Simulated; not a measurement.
# Yb2Rh2Hg4, a composed functional: a self-consistent calculation at fixed positions

Program: an electronic-structure code (development build), plane waves with its own PAW datasets. The cell is a known structure type with other elements put in, then strained and with its atoms displaced. It was generated, and needn't be a real material.

## Input

Lengths are in Å, energies in eV and positions fractional. Keys for the starting density, mixing and convergence are left out.

```yaml
crystal:
  lattice:
    - [4.491391, 0.015206, 0.002055]
    - [2.227086, -5.68759, -0.07801]
    - [-0.003472, -0.109082, -7.801671]
  atoms:
    - { symbol: Yb, position: [0.461937, 0.136065, 0.733374] }
    - { symbol: Yb, position: [0.642761, 0.848033, 0.270236] }
    - { symbol: Rh, position: [0.765219, 0.570242, 0.750352] }
    - { symbol: Rh, position: [0.293991, 0.43069, 0.255298] }
    - { symbol: Hg, position: [0.152641, 0.724787, 0.948411] }
    - { symbol: Hg, position: [0.822935, 0.294772, 0.405811] }
    - { symbol: Hg, position: [0.819649, 0.293834, 0.095512] }
    - { symbol: Hg, position: [0.138866, 0.702893, 0.56024] }
kpoints:
  mp_grid: { grid: [4, 3, 3], shift: [0.5, 0.0, 0.0] }
magnetization:
  spin_polarized: false
scf:
  occupations: { method: fermi_dirac, width: 0.0759 }
  lower_state_search: standard
hamiltonian:
  pseudopotentials: { kind: paw }
  xc: { exchange: r2scan, correlation: pbesol }
basis:
  ecutwfc: 500
```

## Result

- Free energy: -95849.6733 eV per cell, -11981.2092 eV per atom (its zero depends on the PAW datasets)
- Energy extrapolated to zero smearing: -95849.5866 eV per cell
- Valence electrons: 162
- k-points at the start of the run: 18
- Spin: not polarised

Electrons near each atom are the smooth valence density's integral over a sphere (radii in Å: Yb 1.40, Rh 1.40, Hg 1.40). The spheres may overlap, only waves up to 11 Å⁻¹ are summed, and the values aren't ionic charges.

| Atom | Electrons |
|---|---|
| Yb 1 | 21.87 |
| Yb 2 | 21.92 |
| Rh 3 | 16.14 |
| Rh 4 | 16.35 |
| Hg 5 | 18.59 |
| Hg 6 | 18.86 |
| Hg 7 | 18.80 |
| Hg 8 | 18.68 |

Long-wave Fourier components of the smooth valence density, as its integral over the cell times exp(-iG·r), in electrons:

| h k l | d, Å | Re | Im |
|---|---|---|---|
| 0 0 1 | 7.799 | -5.40 | -7.97 |
| 0 1 0 | 5.693 | -18.4 | 1.80 |
| 0 1 1 | 4.661 | -9.56 | 4.56 |
| 0 1 -1 | 4.539 | 8.67 | -3.47 |
| 1 0 0 | 4.188 | -0.61 | 14.3 |
| 1 1 0 | 4.169 | -1.02 | 14.9 |
| 0 0 2 | 3.900 | -28.2 | 0.41 |
| 1 0 -1 | 3.706 | -14.1 | 0.83 |
| 1 1 1 | 3.691 | -0.26 | -9.96 |
| 1 0 1 | 3.673 | 18.8 | -4.50 |
| 1 1 -1 | 3.662 | 13.4 | 4.22 |
| 0 1 2 | 3.260 | -12.3 | 10.1 |
| 0 1 -2 | 3.176 | -1.85 | 8.39 |
| 1 -1 0 | 2.909 | -38.6 | -6.75 |

This state isn't known to be the ground state.
